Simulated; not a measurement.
# C2S4, PBE: a self-consistent calculation at fixed positions

Program: an electronic-structure code (development build), plane waves with its own PAW datasets. The cell matches entry 1506829 of the Crystallography Open Database, at 1.037 times its volume per atom.

## Input

Lengths are in Å, energies in eV and positions fractional. Keys for the starting density, mixing and convergence are left out.

```yaml
crystal:
  lattice:
    - [3.056013, 2.708256, 0.0]
    - [3.056013, -2.708256, 0.0]
    - [0.0, 0.0, -8.46134]
  atoms:
    - { symbol: C, position: [0.0, 0.0, 0.0] }
    - { symbol: C, position: [0.5, 0.5, 0.5] }
    - { symbol: S, position: [0.21394, 0.78606, 0.87669] }
    - { symbol: S, position: [0.28606, 0.71394, 0.37669] }
    - { symbol: S, position: [0.78606, 0.21394, 0.12331] }
    - { symbol: S, position: [0.71394, 0.28606, 0.62331] }
kpoints:
  mp_grid: { grid: [5, 5, 2], shift: [0.5, 0.5, 0.5] }
magnetization:
  spin_polarized: false
scf:
  occupations: { method: fermi_dirac }
  lower_state_search: "off"
hamiltonian:
  pseudopotentials: { kind: paw }
  xc: pbe
basis:
  ecutwfc: 420
```

## Result

- Free energy: -4108.0544 eV per cell, -684.6757 eV per atom (its zero depends on the PAW datasets)
- Energy extrapolated to zero smearing: -4108.0544 eV per cell
- Valence electrons: 32
- k-points at the start of the run: 9
- Spin: not polarised

Electrons near each atom are the smooth valence density's integral over a sphere (radii in Å: C 1.06, S 1.32). The spheres may overlap, only waves up to 11 Å⁻¹ are summed, and the values aren't ionic charges.

| Atom | Electrons |
|---|---|
| C 1 | 4.29 |
| C 2 | 4.29 |
| S 3 | 5.69 |
| S 4 | 5.69 |
| S 5 | 5.69 |
| S 6 | 5.69 |

Long-wave Fourier components of the smooth valence density, as its integral over the cell times exp(-iG·r), in electrons:

| h k l | d, Å | Re | Im |
|---|---|---|---|
| 0 0 2 | 4.231 | 6.39 | 0.00 |
| 0 1 1 | 3.656 | 7.57 | 0.00 |
| 0 1 -1 | 3.656 | 7.57 | 0.00 |
| 1 0 1 | 3.656 | 7.57 | 0.00 |
| 1 0 -1 | 3.656 | 7.57 | 0.00 |
| 1 1 0 | 3.056 | 15.0 | 0.00 |
| 0 1 2 | 2.927 | -9.57 | 0.00 |
| 0 1 -2 | 2.927 | 9.57 | 0.00 |
| 1 0 2 | 2.927 | 9.57 | 0.00 |
| 1 0 -2 | 2.927 | -9.57 | 0.00 |
| 1 -1 0 | 2.708 | -3.58 | 0.00 |
| 1 -1 1 | 2.579 | 2.64 | 0.00 |
| 1 -1 -1 | 2.579 | -2.64 | 0.00 |
| 1 1 2 | 2.477 | 3.86 | 0.00 |

This state isn't known to be the ground state.
